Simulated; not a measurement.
# YBaFe2O5, PBE: a self-consistent calculation at fixed positions

Program: an electronic-structure code (development build), plane waves with its own PAW datasets. The cell is strained, with displaced atoms. It was generated, and needn't be a real material.

## Input

Lengths are in Å, energies in eV and positions fractional. Keys for the starting density, mixing and convergence are left out.

```yaml
crystal:
  lattice:
    - [3.942851, 0.000945, 0.004993]
    - [0.000941, 3.910891, 0.006884]
    - [0.00961, 0.0133, 7.569656]
  atoms:
    - { symbol: "Y", position: [0.010746, 0.994032, 0.497906] }
    - { symbol: Ba, position: [0.976643, 0.999194, 0.003258] }
    - { symbol: Fe, position: [0.481672, 0.457758, 0.285956] }
    - { symbol: Fe, position: [0.505075, 0.466958, 0.729428] }
    - { symbol: O, position: [0.485142, 0.505296, 0.017874] }
    - { symbol: O, position: [0.561831, 0.02422, 0.321219] }
    - { symbol: O, position: [0.57921, 0.035815, 0.663243] }
    - { symbol: O, position: [0.970881, 0.494106, 0.315189] }
    - { symbol: O, position: [0.989747, 0.530605, 0.684055] }
kpoints:
  mp_grid: { grid: [5, 5, 3], shift: [0.0, 0.0, 0.0] }
magnetization:
  spin_polarized: false
scf:
  occupations: { method: fermi_dirac, width: 0.0466 }
  lower_state_search: "off"
hamiltonian:
  pseudopotentials: { kind: paw }
  xc: pbe
basis:
  ecutwfc: 420
```

## Result

- Free energy: -21600.3907 eV per cell, -2400.0434 eV per atom (its zero depends on the PAW datasets)
- Energy extrapolated to zero smearing: -21600.3399 eV per cell
- Valence electrons: 83
- k-points at the start of the run: 38
- Spin: not polarised

Electrons near each atom are the smooth valence density's integral over a sphere (radii in Å: Y 1.40, Ba 1.40, Fe 1.40, O 0.95). The spheres may overlap, only waves up to 11 Å⁻¹ are summed, and the values aren't ionic charges.

| Atom | Electrons |
|---|---|
| Y 1 | 9.09 |
| Ba 2 | 7.39 |
| Fe 3 | 16.41 |
| Fe 4 | 16.12 |
| O 5 | 5.58 |
| O 6 | 5.73 |
| O 7 | 5.73 |
| O 8 | 5.67 |
| O 9 | 5.65 |

Long-wave Fourier components of the smooth valence density, as the integral over the cell of the density times exp(-iG·r), in electrons:

| h k l | d, Å | Re | Im |
|---|---|---|---|
| 0 0 1 | 7.570 | -10.9 | -0.97 |
| 1 0 0 | 3.943 | -17.9 | 4.43 |
| 0 1 0 | 3.911 | -18.3 | -6.70 |
| 0 0 2 | 3.785 | -19.5 | 0.55 |
| 1 0 1 | 3.501 | -3.66 | -1.07 |
| 1 0 -1 | 3.493 | -0.44 | -2.15 |
| 0 1 1 | 3.479 | -4.49 | 1.36 |
| 0 1 -1 | 3.470 | -1.78 | 1.76 |
| 1 1 0 | 2.777 | 17.5 | 11.2 |
| 1 -1 0 | 2.776 | 16.6 | -3.32 |
| 1 0 2 | 2.734 | 22.6 | -2.96 |
| 1 0 -2 | 2.727 | 21.1 | -1.39 |
| 0 1 2 | 2.724 | 25.1 | 4.12 |
| 0 1 -2 | 2.715 | 22.9 | 6.72 |

This state isn't known to be the ground state. Spin polarisation was switched off, and a magnetic state may lie much lower.
